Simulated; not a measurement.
# TlF6Zn, r2SCAN: a self-consistent calculation at fixed positions

Program: an electronic-structure code (development build), plane waves with its own PAW datasets. The cell is a known structure type with other elements put in, then strained and with its atoms displaced. It was generated, and needn't be a real material.

## Input

Lengths are in Å, energies in eV and positions fractional. Keys for the starting density, mixing and convergence are left out.

```yaml
crystal:
  lattice:
    - [2.735638, 4.597769, 0.03567]
    - [-2.551234, 4.491304, 0.06486]
    - [-0.087895, -2.977142, 4.747809]
  atoms:
    - { symbol: Tl, position: [0.506009, 0.509256, 0.512702] }
    - { symbol: F, position: [0.236127, 0.619559, 0.764765] }
    - { symbol: F, position: [0.91052, 0.245261, 0.759239] }
    - { symbol: F, position: [0.623449, 0.891149, 0.755578] }
    - { symbol: F, position: [0.759683, 0.385769, 0.245129] }
    - { symbol: F, position: [0.094025, 0.758269, 0.237821] }
    - { symbol: F, position: [0.384386, 0.107381, 0.249633] }
    - { symbol: Zn, position: [0.999628, 0.995879, 0.998359] }
kpoints:
  mp_grid: { grid: [4, 4, 4], shift: [0.5, 0.5, 0.0] }
magnetization:
  spin_polarized: false
scf:
  occupations: { method: methfessel_paxton, width: 0.1298 }
  lower_state_search: "off"
hamiltonian:
  pseudopotentials: { kind: paw }
  xc: r2scan
basis:
  ecutwfc: 500
```

## Result

- Free energy: -19640.2901 eV per cell, -2455.0363 eV per atom (its zero depends on the PAW datasets)
- Energy extrapolated to zero smearing: -19640.2884 eV per cell
- Valence electrons: 67
- k-points at the start of the run: 32
- Spin: not polarised

Electrons near each atom are the smooth valence density's integral over a sphere (radii in Å: Tl 1.40, F 0.96, Zn 1.40). The spheres may overlap, only waves up to 11 Å⁻¹ are summed, and the values aren't ionic charges.

| Atom | Electrons |
|---|---|
| Tl 1 | 11.26 |
| F 2 | 6.68 |
| F 3 | 6.69 |
| F 4 | 6.70 |
| F 5 | 6.67 |
| F 6 | 6.68 |
| F 7 | 6.66 |
| Zn 8 | 11.51 |

Long-wave Fourier components of the smooth valence density, as its integral over the cell times exp(-iG·r), in electrons:

| h k l | d, Å | Re | Im |
|---|---|---|---|
| 0 0 1 | 4.780 | 2.31 | 0.81 |
| 1 0 0 | 4.424 | 2.84 | 0.45 |
| 0 1 0 | 4.309 | 1.55 | 0.96 |
| 1 1 -1 | 4.301 | 1.91 | 0.93 |
| 1 0 -1 | 3.899 | 21.0 | -0.51 |
| 1 1 0 | 3.876 | 19.9 | -0.50 |
| 0 1 -1 | 3.769 | 20.6 | 0.84 |
| 1 0 1 | 2.841 | 12.5 | -0.52 |
| 0 1 1 | 2.830 | 10.9 | -0.17 |
| 1 1 -2 | 2.784 | 12.2 | 0.60 |
| 2 1 -1 | 2.674 | -1.68 | -0.03 |
| 1 -1 0 | 2.642 | -0.16 | -0.21 |
| 1 2 -1 | 2.582 | -1.33 | 0.19 |
| 1 1 1 | 2.450 | 2.15 | 1.40 |

This state isn't known to be the ground state.
